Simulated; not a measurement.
# B2Co3Y, r2SCAN: a self-consistent calculation at fixed positions

Program: an electronic-structure code (development build), plane waves with its own PAW datasets. The cell is disordered. It was generated, and needn't be a real material.

## Input

Lengths are in Å, energies in eV and positions fractional. Keys for the starting density, mixing and convergence are left out.

```yaml
crystal:
  lattice:
    - [3.708314, -0.066161, -0.156232]
    - [-0.455013, 4.654546, 0.033338]
    - [0.296356, 1.010538, 4.213794]
  atoms:
    - { symbol: B, position: [0.475705, 0.848256, 0.708921] }
    - { symbol: B, position: [0.126931, 0.515955, 0.633282] }
    - { symbol: Co, position: [0.945897, 0.8916, 0.414781] }
    - { symbol: Co, position: [0.032702, 0.980548, 0.892513] }
    - { symbol: Co, position: [0.628314, 0.287242, 0.674901] }
    - { symbol: "Y", position: [0.291082, 0.427794, 0.149412] }
kpoints:
  mp_grid: { grid: [5, 4, 4], shift: [0.5, 0.0, 0.0] }
magnetization:
  spin_polarized: false
scf:
  occupations: { method: gaussian, width: 0.1289 }
  lower_state_search: "off"
hamiltonian:
  pseudopotentials: { kind: paw }
  xc: r2scan
basis:
  ecutwfc: 500
```

## Result

- Free energy: -19564.4337 eV per cell, -3260.7390 eV per atom (its zero depends on the PAW datasets)
- Energy extrapolated to zero smearing: -19564.4086 eV per cell
- Valence electrons: 68
- k-points at the start of the run: 42
- Spin: not polarised

Electrons near each atom are the smooth valence density's integral over a sphere (radii in Å: B 1.15, Co 1.39, Y 1.40). The spheres may overlap, only waves up to 11 Å⁻¹ are summed, and the values aren't ionic charges.

| Atom | Electrons |
|---|---|
| B 1 | 2.93 |
| B 2 | 3.05 |
| Co 3 | 17.14 |
| Co 4 | 17.26 |
| Co 5 | 17.23 |
| Y 6 | 9.32 |

Long-wave Fourier components of the smooth valence density, as its integral over the cell times exp(-iG·r), in electrons:

| h k l | d, Å | Re | Im |
|---|---|---|---|
| 0 1 0 | 4.514 | 14.9 | -4.68 |
| 0 0 1 | 4.219 | -5.32 | 12.2 |
| 1 0 0 | 3.683 | 14.8 | 3.82 |
| 0 1 1 | 3.526 | 12.0 | 2.31 |
| 1 -1 0 | 3.044 | 18.6 | -13.1 |
| 1 0 1 | 2.848 | -5.07 | -17.3 |
| 0 1 -1 | 2.773 | -10.1 | -5.00 |
| 1 0 -1 | 2.706 | 9.21 | -6.02 |
| 1 1 0 | 2.695 | 26.2 | 19.6 |
| 1 -1 -1 | 2.618 | -6.07 | 14.3 |
| 1 1 1 | 2.481 | 3.27 | 2.96 |
| 1 -1 1 | 2.343 | 13.7 | -1.23 |
| 0 2 0 | 2.257 | 5.64 | 21.0 |
| 0 2 1 | 2.220 | 12.1 | -11.9 |

This state isn't known to be the ground state.
